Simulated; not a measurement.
# PO4, a composed functional: a self-consistent calculation at fixed positions

Program: an electronic-structure code (development build), plane waves with its own PAW datasets. The system is an isolated atom, molecule or cluster in a periodic box.

## Input

Lengths are in Å, energies in eV and positions fractional. Keys for the starting density, mixing and convergence are left out.

```yaml
crystal:
  lattice:
    - [12.386469, 0.0, 0.0]
    - [0.0, 12.393647, 0.0]
    - [0.0, 0.0, 12.18694]
  atoms:
    - { symbol: P, position: [0.522990241, 0.514861174, 0.471678966] }
    - { symbol: O, position: [0.409958543, 0.543503736, 0.44941758] }
    - { symbol: O, position: [0.590041457, 0.590278888, 0.41667054] }
    - { symbol: O, position: [0.54496052, 0.409721112, 0.424734554] }
    - { symbol: O, position: [0.545467999, 0.516473869, 0.58332946] }
kpoints:
  mp_grid: { grid: [1, 1, 1], shift: [0.0, 0.0, 0.0] }
magnetization:
  spin_polarized: false
scf:
  occupations: { method: gaussian, width: 0.1805 }
  lower_state_search: "off"
hamiltonian:
  pseudopotentials: { kind: paw }
  xc: { exchange: { b88: 0.36, slater: 0.64 }, correlation: pbe }
total_charge: 1
basis:
  ecutwfc: 420
```

## Result

- Free energy: -2928.0375 eV per cell, -585.6075 eV per atom (its zero depends on the PAW datasets)
- Energy extrapolated to zero smearing: -2927.8985 eV per cell
- Valence electrons: 28
- k-points at the start of the run: 1
- Spin: not polarised

Electrons near each atom are the smooth valence density's integral over a sphere (radii in Å: P 1.39, O 0.95). The spheres may overlap, only waves up to 11 Å⁻¹ are summed, and the values aren't ionic charges.

| Atom | Electrons |
|---|---|
| P 1 | 12.00 |
| O 2 | 5.55 |
| O 3 | 5.63 |
| O 4 | 5.58 |
| O 5 | 5.69 |

Long-wave Fourier components of the smooth valence density, as its integral over the cell times exp(-iG·r), in electrons:

| h k l | d, Å | Re | Im |
|---|---|---|---|
| 0 1 0 | 12.394 | -25.2 | 2.55 |
| 1 0 0 | 12.386 | -25.0 | 3.85 |
| 0 0 1 | 12.187 | -24.7 | -5.17 |
| 1 1 0 | 8.761 | 22.3 | -4.99 |
| 1 -1 0 | 8.761 | 22.7 | -1.27 |
| 0 1 1 | 8.690 | 22.7 | 1.87 |
| 0 1 -1 | 8.690 | 21.9 | -6.38 |
| 1 0 1 | 8.687 | 22.6 | 1.22 |
| 1 0 -1 | 8.687 | 21.4 | -7.42 |
| 1 1 1 | 7.114 | -20.2 | 0.82 |
| 1 1 -1 | 7.114 | -19.4 | 7.45 |
| 1 -1 1 | 7.114 | -20.1 | -2.67 |
| 1 -1 -1 | 7.114 | -19.8 | 4.36 |
| 0 2 0 | 6.197 | 18.1 | -4.63 |

This state isn't known to be the ground state.
